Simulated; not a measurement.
# Cd2Ge2Li4S8, PBEsol: a self-consistent calculation at fixed positions

Program: an electronic-structure code (development build), plane waves with its own PAW datasets. The cell matches entry 4302973 of the Crystallography Open Database, at 1.015 times its volume per atom.

## Input

Lengths are in Å, energies in eV and positions fractional. Keys for the starting density, mixing and convergence are left out.

```yaml
crystal:
  lattice:
    - [7.776768, 0.0, 0.0]
    - [0.0, 6.884652, 0.0]
    - [0.0, 0.0, 6.401204]
  atoms:
    - { symbol: Cd, position: [0.0, 0.85255, 0.37172] }
    - { symbol: Cd, position: [0.5, 0.14745, 0.87172] }
    - { symbol: Ge, position: [0.5, 0.82613, 0.37507] }
    - { symbol: Ge, position: [0.0, 0.17387, 0.87507] }
    - { symbol: Li, position: [0.7546, 0.6689, 0.877] }
    - { symbol: Li, position: [0.7454, 0.3311, 0.377] }
    - { symbol: Li, position: [0.2454, 0.6689, 0.877] }
    - { symbol: Li, position: [0.2546, 0.3311, 0.377] }
    - { symbol: S, position: [0.0, 0.86589, 0.77174] }
    - { symbol: S, position: [0.5, 0.13411, 0.27174] }
    - { symbol: S, position: [0.72929, 0.66872, 0.25376] }
    - { symbol: S, position: [0.77071, 0.33128, 0.75376] }
    - { symbol: S, position: [0.27071, 0.66872, 0.25376] }
    - { symbol: S, position: [0.22929, 0.33128, 0.75376] }
    - { symbol: S, position: [0.5, 0.80719, 0.72108] }
    - { symbol: S, position: [0.0, 0.19281, 0.22108] }
kpoints:
  mp_grid: { grid: [3, 3, 3], shift: [0.0, 0.5, 0.5] }
magnetization:
  spin_polarized: false
scf:
  occupations: { method: fermi_dirac }
  lower_state_search: "off"
hamiltonian:
  pseudopotentials: { kind: paw }
  xc: pbesol
basis:
  ecutwfc: 420
```

## Result

- Free energy: -32780.0335 eV per cell, -2048.7521 eV per atom (its zero depends on the PAW datasets)
- Energy extrapolated to zero smearing: -32780.0335 eV per cell
- Valence electrons: 128
- k-points at the start of the run: 8
- Spin: not polarised

Electrons near each atom are the smooth valence density's integral over a sphere (radii in Å: Cd 1.40, Ge 1.40, Li 1.40, S 1.32). The spheres may overlap, only waves up to 11 Å⁻¹ are summed, and the values aren't ionic charges.

| Atom | Electrons |
|---|---|
| Cd 1 | 18.72 |
| Cd 2 | 18.72 |
| Ge 3 | 13.37 |
| Ge 4 | 13.37 |
| Li 5 | 2.86 |
| Li 6 | 2.86 |
| Li 7 | 2.86 |
| Li 8 | 2.86 |
| S 9 | 5.38 |
| S 10 | 5.38 |
| S 11 | 5.37 |
| S 12 | 5.37 |
| S 13 | 5.37 |
| S 14 | 5.37 |
| S 15 | 5.39 |
| S 16 | 5.39 |

Long-wave Fourier components of the smooth valence density, as its integral over the cell times exp(-iG·r), in electrons:

| h k l | d, Å | Re | Im |
|---|---|---|---|
| 0 1 0 | 6.885 | 29.0 | 0.00 |
| 1 1 0 | 5.155 | 0.00 | 2.61 |
| 1 -1 0 | 5.155 | 0.00 | -2.61 |
| 1 0 1 | 4.942 | -3.68 | -5.18 |
| 1 0 -1 | 4.942 | -3.68 | 5.18 |
| 0 1 1 | 4.688 | 28.7 | -28.1 |
| 0 1 -1 | 4.688 | -28.7 | -28.1 |
| 1 1 1 | 4.015 | -4.79 | -5.15 |
| 1 1 -1 | 4.015 | -4.79 | 5.15 |
| 1 -1 1 | 4.015 | -4.79 | -5.15 |
| 1 -1 -1 | 4.015 | -4.79 | 5.15 |
| 2 0 0 | 3.888 | 44.2 | 0.00 |
| 0 2 0 | 3.442 | -36.5 | 0.00 |
| 2 1 0 | 3.386 | 43.0 | 0.00 |

This state isn't known to be the ground state.
